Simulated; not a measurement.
# Pr2Ge2Sn, PBE: a self-consistent calculation at fixed positions

Program: an electronic-structure code (development build), plane waves with its own PAW datasets. The cell is a known structure type with other elements put in, then strained and with its atoms displaced. It was generated, and needn't be a real material.

## Input

Lengths are in Å, energies in eV and positions fractional. Keys for the starting density, mixing and convergence are left out.

```yaml
crystal:
  lattice:
    - [-0.015264, 4.626403, -0.03039]
    - [4.751631, -0.015264, 0.0456]
    - [2.310631, 2.343926, -5.858852]
  atoms:
    - { symbol: Pr, position: [0.749737, 0.269339, 0.485604] }
    - { symbol: Pr, position: [0.254967, 0.757219, 0.489283] }
    - { symbol: Ge, position: [0.427297, 0.331441, 0.226824] }
    - { symbol: Ge, position: [0.660439, 0.612392, 0.761582] }
    - { symbol: Sn, position: [0.97607, 0.004292, 0.982525] }
kpoints:
  mp_grid: { grid: [4, 4, 3], shift: [0.0, 0.0, 0.0] }
magnetization:
  spin_polarized: true
scf:
  occupations: { method: gaussian, width: 0.2829 }
hamiltonian:
  pseudopotentials: { kind: paw }
  xc: pbe
basis:
  ecutwfc: 420
```

## Result

- Free energy: -28483.3712 eV per cell, -5696.6742 eV per atom (its zero depends on the PAW datasets)
- Energy extrapolated to zero smearing: -28483.1108 eV per cell
- Valence electrons: 68
- k-points at the start of the run: 26
- Spin: collinear
- Total spin moment of the cell: about 4.5 μB

Electrons near each atom are the smooth valence density's integral over a sphere (radii in Å: Pr 1.40, Ge 1.40, Sn 1.40). The spheres may overlap, only waves up to 11 Å⁻¹ are summed, and the values aren't ionic charges. The spin moments are the program's own, from other spheres that don't overlap.

| Atom | Electrons | Spin moment, μB |
|---|---|---|
| Pr 1 | 10.68 | 1.95 |
| Pr 2 | 10.74 | 1.94 |
| Ge 3 | 13.13 | -0.01 |
| Ge 4 | 13.05 | -0.01 |
| Sn 5 | 12.03 | 0.01 |

Long-wave Fourier components of the smooth valence density, as its integral over the cell times exp(-iG·r), in electrons:

| h k l | d, Å | Re | Im |
|---|---|---|---|
| 0 0 1 | 5.865 | -5.78 | -0.21 |
| 0 1 0 | 4.433 | -4.57 | -2.83 |
| 0 1 1 | 4.374 | -8.01 | -3.23 |
| 1 0 1 | 4.323 | -6.10 | 6.79 |
| 1 0 0 | 4.285 | -6.40 | 6.18 |
| 1 -1 0 | 3.325 | 14.2 | -8.25 |
| 1 1 1 | 3.304 | 16.0 | 1.01 |
| 0 1 -1 | 3.048 | 22.3 | 0.79 |
| 1 0 2 | 3.006 | 18.3 | 0.47 |
| 0 1 2 | 2.991 | 16.3 | 3.79 |
| 1 0 -1 | 2.967 | 18.8 | -3.29 |
| 0 0 2 | 2.933 | -0.19 | 2.08 |
| 1 -1 1 | 2.921 | 17.5 | 4.19 |
| 1 1 0 | 2.884 | 17.4 | 0.02 |

This state isn't known to be the ground state. An open f shell has many self-consistent states, and a run often ends in a higher one.
